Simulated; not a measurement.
# Ge4Er3Pd4, a composed functional: a self-consistent calculation at fixed positions

Program: an electronic-structure code (development build), plane waves with its own PAW datasets. The cell is a known structure type with other elements put in, at an estimated volume. It was generated, and needn't be a real material.

## Input

Lengths are in Å, energies in eV and positions fractional. Keys for the starting density, mixing and convergence are left out.

```yaml
crystal:
  lattice:
    - [0.0, 6.92845, 0.0]
    - [4.096797, 0.0, 0.0]
    - [2.048398, 3.464225, -6.853854]
  atoms:
    - { symbol: Ge, position: [0.213, 0.213, 0.574] }
    - { symbol: Ge, position: [0.787, 0.787, 0.426] }
    - { symbol: Er, position: [0.374, 0.874, 0.252] }
    - { symbol: Er, position: [0.626, 0.126, 0.748] }
    - { symbol: Ge, position: [0.687, 0.5, 0.0] }
    - { symbol: Ge, position: [0.313, 0.5, 0.0] }
    - { symbol: Pd, position: [0.377, 0.672, 0.656] }
    - { symbol: Pd, position: [0.967, 0.672, 0.656] }
    - { symbol: Pd, position: [0.623, 0.328, 0.344] }
    - { symbol: Pd, position: [0.033, 0.328, 0.344] }
    - { symbol: Er, position: [0.0, 0.0, 0.0] }
kpoints:
  mp_grid: { grid: [3, 5, 3], shift: [0.0, 0.0, 0.0] }
magnetization:
  spin_polarized: false
scf:
  occupations: { method: fermi_dirac, width: 0.0131 }
hamiltonian:
  pseudopotentials: { kind: paw }
  xc: { exchange: r2scan, correlation: pbesol }
basis:
  ecutwfc: 500
```

## Result

- Free energy: -81541.2267 eV per cell, -7412.8388 eV per atom (its zero depends on the PAW datasets)
- Energy extrapolated to zero smearing: -81541.2005 eV per cell
- Valence electrons: 194
- k-points at the start of the run: 23 (the crystal's symmetry wasn't imposed)
- Spin: not polarised

Electrons near each atom are the smooth valence density's integral over a sphere (radii in Å: Ge 1.40, Er 1.40, Pd 1.40). The spheres may overlap, only waves up to 11 Å⁻¹ are summed, and the values aren't ionic charges.

| Atom | Electrons |
|---|---|
| Ge 1 | 13.30 |
| Ge 2 | 13.30 |
| Er 3 | 20.10 |
| Er 4 | 20.10 |
| Ge 5 | 13.35 |
| Ge 6 | 13.35 |
| Pd 7 | 17.59 |
| Pd 8 | 17.59 |
| Pd 9 | 17.59 |
| Pd 10 | 17.59 |
| Er 11 | 19.93 |

Long-wave Fourier components of the smooth valence density, as its integral over the cell times exp(-iG·r), in electrons:

| h k l | d, Å | Re | Im |
|---|---|---|---|
| 0 0 1 | 6.854 | -14.4 | 0.00 |
| 1 0 0 | 6.184 | -3.43 | 0.00 |
| 1 0 1 | 6.184 | -3.43 | 0.00 |
| 0 1 0 | 3.925 | -2.74 | 0.00 |
| 0 1 1 | 3.925 | -2.74 | 0.00 |
| 1 0 2 | 3.814 | 2.82 | 0.00 |
| 1 0 -1 | 3.814 | 2.83 | 0.00 |
| 1 1 1 | 3.526 | -1.25 | 0.00 |
| 1 -1 0 | 3.526 | -1.25 | 0.00 |
| 2 0 1 | 3.464 | 9.87 | 0.00 |
| 0 0 2 | 3.427 | -1.95 | 0.00 |
| 1 1 0 | 3.136 | 12.7 | 0.00 |
| 1 -1 1 | 3.136 | 12.7 | 0.00 |
| 1 1 2 | 3.136 | 12.7 | 0.00 |

This state isn't known to be the ground state.
